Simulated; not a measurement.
# Ag2Cr4F8O, PBE: a self-consistent calculation at fixed positions

Program: an electronic-structure code (development build), plane waves with its own PAW datasets. The cell is a crystal's, with a point defect. It was generated, and needn't be a real material.

## Input

Lengths are in Å, energies in eV and positions fractional. Keys for the starting density, mixing and convergence are left out.

```yaml
crystal:
  lattice:
    - [-0.001322, 4.524676, 4.510969]
    - [4.484428, 0.012567, 4.497081]
    - [4.482254, 4.508613, 0.014741]
  atoms:
    - { symbol: Ag, position: [0.361606, 0.392305, 0.361711] }
    - { symbol: Ag, position: [0.6204, 0.625289, 0.631618] }
    - { symbol: Cr, position: [7.3e-05, 0.004194, 0.986895] }
    - { symbol: Cr, position: [0.483729, 0.020893, 0.000157] }
    - { symbol: Cr, position: [0.994465, 0.996046, 0.511275] }
    - { symbol: Cr, position: [0.000871, 0.493754, 0.006945] }
    - { symbol: F, position: [0.249333, 0.208158, 0.236004] }
    - { symbol: F, position: [0.191853, 0.795277, 0.750442] }
    - { symbol: F, position: [0.222, 0.235619, 0.828183] }
    - { symbol: F, position: [0.773446, 0.206359, 0.770722] }
    - { symbol: F, position: [0.796524, 0.2368, 0.246898] }
    - { symbol: F, position: [0.781211, 0.748354, 0.770301] }
    - { symbol: F, position: [0.228107, 0.828045, 0.235617] }
    - { symbol: F, position: [0.758416, 0.795357, 0.188782] }
    - { symbol: O, position: [0.284568, 0.606745, 0.005816] }
kpoints:
  mp_grid: { grid: [4, 4, 4], shift: [0.5, 0.0, 0.5] }
magnetization:
  spin_polarized: false
scf:
  occupations: { method: fermi_dirac }
  lower_state_search: "off"
hamiltonian:
  pseudopotentials: { kind: paw }
  xc: pbe
basis:
  ecutwfc: 420
```

## Result

- Free energy: -35711.5923 eV per cell, -2380.7728 eV per atom (its zero depends on the PAW datasets)
- Energy extrapolated to zero smearing: -35711.1218 eV per cell
- Valence electrons: 156
- k-points at the start of the run: 32
- Spin: not polarised

Electrons near each atom are the smooth valence density's integral over a sphere (radii in Å: Ag 1.40, Cr 1.40, F 0.96, O 0.95). The spheres may overlap, only waves up to 11 Å⁻¹ are summed, and the values aren't ionic charges.

| Atom | Electrons |
|---|---|
| Ag 1 | 18.06 |
| Ag 2 | 18.05 |
| Cr 3 | 13.52 |
| Cr 4 | 13.62 |
| Cr 5 | 13.55 |
| Cr 6 | 13.40 |
| F 7 | 6.77 |
| F 8 | 6.83 |
| F 9 | 6.76 |
| F 10 | 6.75 |
| F 11 | 6.72 |
| F 12 | 6.72 |
| F 13 | 6.75 |
| F 14 | 6.72 |
| O 15 | 5.62 |

Long-wave Fourier components of the smooth valence density, as its integral over the cell times exp(-iG·r), in electrons:

| h k l | d, Å | Re | Im |
|---|---|---|---|
| 1 0 0 | 5.205 | 8.93 | -7.44 |
| 1 1 1 | 5.203 | -4.78 | 5.50 |
| 0 1 0 | 5.183 | 6.17 | 1.96 |
| 0 0 1 | 5.180 | 16.0 | 0.20 |
| 1 0 1 | 4.510 | -4.76 | -3.42 |
| 1 1 0 | 4.497 | 5.21 | 1.47 |
| 0 1 1 | 4.484 | -4.77 | -0.43 |
| 2 1 1 | 3.195 | -26.6 | -4.23 |
| 1 -1 0 | 3.181 | 27.0 | 2.48 |
| 1 1 2 | 3.179 | -25.2 | 3.73 |
| 1 2 1 | 3.175 | -33.4 | 6.06 |
| 1 0 -1 | 3.175 | 27.8 | -8.13 |
| 0 1 -1 | 3.174 | 25.3 | -1.56 |
| 2 0 1 | 2.723 | 29.1 | 7.62 |

This state isn't known to be the ground state.
